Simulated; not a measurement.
# Sr3Se3, r2SCAN: a self-consistent calculation at fixed positions

Program: an electronic-structure code (development build), plane waves with its own PAW datasets. The cell is a slab in vacuum. It was generated, and needn't be a real material.

## Input

Lengths are in Å, energies in eV and positions fractional. Keys for the starting density, mixing and convergence are left out.

```yaml
crystal:
  lattice:
    - [4.493292, 0.0, 0.0]
    - [2.236909, -3.938901, 0.0]
    - [0.0, 0.0, 18.463747]
  atoms:
    - { symbol: Sr, position: [0.283086, 0.261785, 0.152453] }
    - { symbol: Sr, position: [0.565513, 0.610973, 0.349873] }
    - { symbol: Sr, position: [0.905109, 0.90438, 0.551099] }
    - { symbol: Se, position: [0.603509, 0.619087, 0.046058] }
    - { symbol: Se, position: [0.925868, 0.851362, 0.24894] }
    - { symbol: Se, position: [0.274087, 0.220617, 0.445431] }
kpoints:
  mp_grid: { grid: [5, 5, 1], shift: [0.5, 0.0, 0.0] }
magnetization:
  spin_polarized: false
scf:
  occupations: { method: gaussian, width: 0.0527 }
  lower_state_search: "off"
hamiltonian:
  pseudopotentials: { kind: paw }
  xc: r2scan
basis:
  ecutwfc: 500
```

## Result

- Free energy: -27109.0438 eV per cell, -4518.1740 eV per atom (its zero depends on the PAW datasets)
- Energy extrapolated to zero smearing: -27109.0396 eV per cell
- Valence electrons: 78
- k-points at the start of the run: 13
- Spin: not polarised

Electrons near each atom are the smooth valence density's integral over a sphere (radii in Å: Sr 1.40, Se 1.40). The spheres may overlap, only waves up to 11 Å⁻¹ are summed, and the values aren't ionic charges.

| Atom | Electrons |
|---|---|
| Sr 1 | 7.98 |
| Sr 2 | 8.01 |
| Sr 3 | 7.92 |
| Se 4 | 14.76 |
| Se 5 | 15.11 |
| Se 6 | 15.08 |

Long-wave Fourier components of the smooth valence density, as its integral over the cell times exp(-iG·r), in electrons:

| h k l | d, Å | Re | Im |
|---|---|---|---|
| 0 0 1 | 18.464 | -8.79 | -38.4 |
| 0 0 2 | 9.232 | 10.8 | -3.93 |
| 0 0 3 | 6.155 | -3.01 | -7.05 |
| 0 0 4 | 4.616 | 13.0 | -4.77 |
| 0 1 0 | 3.939 | 0.48 | 7.58 |
| 1 0 0 | 3.907 | -2.47 | 0.65 |
| 1 1 0 | 3.899 | -9.32 | 1.45 |
| 0 1 1 | 3.852 | -7.35 | 11.1 |
| 0 1 -1 | 3.852 | -18.8 | 11.4 |
| 1 0 1 | 3.822 | -9.86 | 10.3 |
| 1 0 -1 | 3.822 | -9.61 | 12.2 |
| 1 1 1 | 3.815 | 11.3 | -7.78 |
| 1 1 -1 | 3.815 | 2.99 | -17.0 |
| 0 0 5 | 3.693 | 4.07 | -19.6 |

This state isn't known to be the ground state.
